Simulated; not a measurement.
# NiF3, a composed functional: a self-consistent calculation at fixed positions

Program: an electronic-structure code (development build), plane waves with its own PAW datasets. The system is an isolated atom, molecule or cluster in a periodic box.

## Input

Lengths are in Å, energies in eV and positions fractional. Keys for the starting density, mixing and convergence are left out.

```yaml
crystal:
  lattice:
    - [9.722263, 0.0, 0.0]
    - [0.0, 8.865246, 0.0]
    - [0.0, 0.0, 10.193539]
  atoms:
    - { symbol: Ni, position: [0.508533047, 0.423949131, 0.485016747], spin: 2 }
    - { symbol: F, position: [0.382979583, 0.463616464, 0.365273333] }
    - { symbol: F, position: [0.421183535, 0.420002784, 0.634726667] }
    - { symbol: F, position: [0.617020417, 0.579997216, 0.487392507] }
kpoints:
  mp_grid: { grid: [1, 1, 1], shift: [0.0, 0.0, 0.0] }
magnetization:
  spin_polarized: true
scf:
  occupations: { method: fermi_dirac }
hamiltonian:
  pseudopotentials: { kind: paw }
  xc: { exchange: r2scan, correlation: pbe }
basis:
  ecutwfc: 500
```

## Result

- Free energy: -8269.9401 eV per cell, -2067.4850 eV per atom (its zero depends on the PAW datasets)
- Energy extrapolated to zero smearing: -8269.9352 eV per cell
- Valence electrons: 39
- k-points at the start of the run: 1
- Spin: collinear
- Total spin moment of the cell: about 3.0 μB

Electrons near each atom are the smooth valence density's integral over a sphere (radii in Å: Ni 1.38, F 0.96). The spheres may overlap, only waves up to 11 Å⁻¹ are summed, and the values aren't ionic charges. The spin moments are the program's own, from other spheres that don't overlap.

| Atom | Electrons | Spin moment, μB |
|---|---|---|
| Ni 1 | 18.33 | 1.92 |
| F 2 | 6.68 | 0.28 |
| F 3 | 6.69 | 0.28 |
| F 4 | 6.69 | 0.29 |

Long-wave Fourier components of the smooth valence density, as its integral over the cell times exp(-iG·r), in electrons:

| h k l | d, Å | Re | Im |
|---|---|---|---|
| 0 0 1 | 10.194 | -33.1 | -2.12 |
| 1 0 0 | 9.722 | -33.4 | -2.52 |
| 0 1 0 | 8.865 | -34.0 | -9.15 |
| 1 0 1 | 7.035 | 28.1 | 1.00 |
| 1 0 -1 | 7.035 | 29.2 | -1.40 |
| 0 1 1 | 6.689 | 29.6 | 9.58 |
| 0 1 -1 | 6.689 | 27.8 | 4.93 |
| 1 1 0 | 6.551 | 24.5 | 11.5 |
| 1 -1 0 | 6.551 | 33.5 | -6.40 |
| 1 1 1 | 5.511 | -21.4 | -9.13 |
| 1 1 -1 | 5.511 | -21.4 | -5.82 |
| 1 -1 1 | 5.511 | -26.7 | 6.12 |
| 1 -1 -1 | 5.511 | -29.9 | 8.46 |
| 0 0 2 | 5.097 | 20.1 | 3.92 |

This state isn't known to be the ground state.
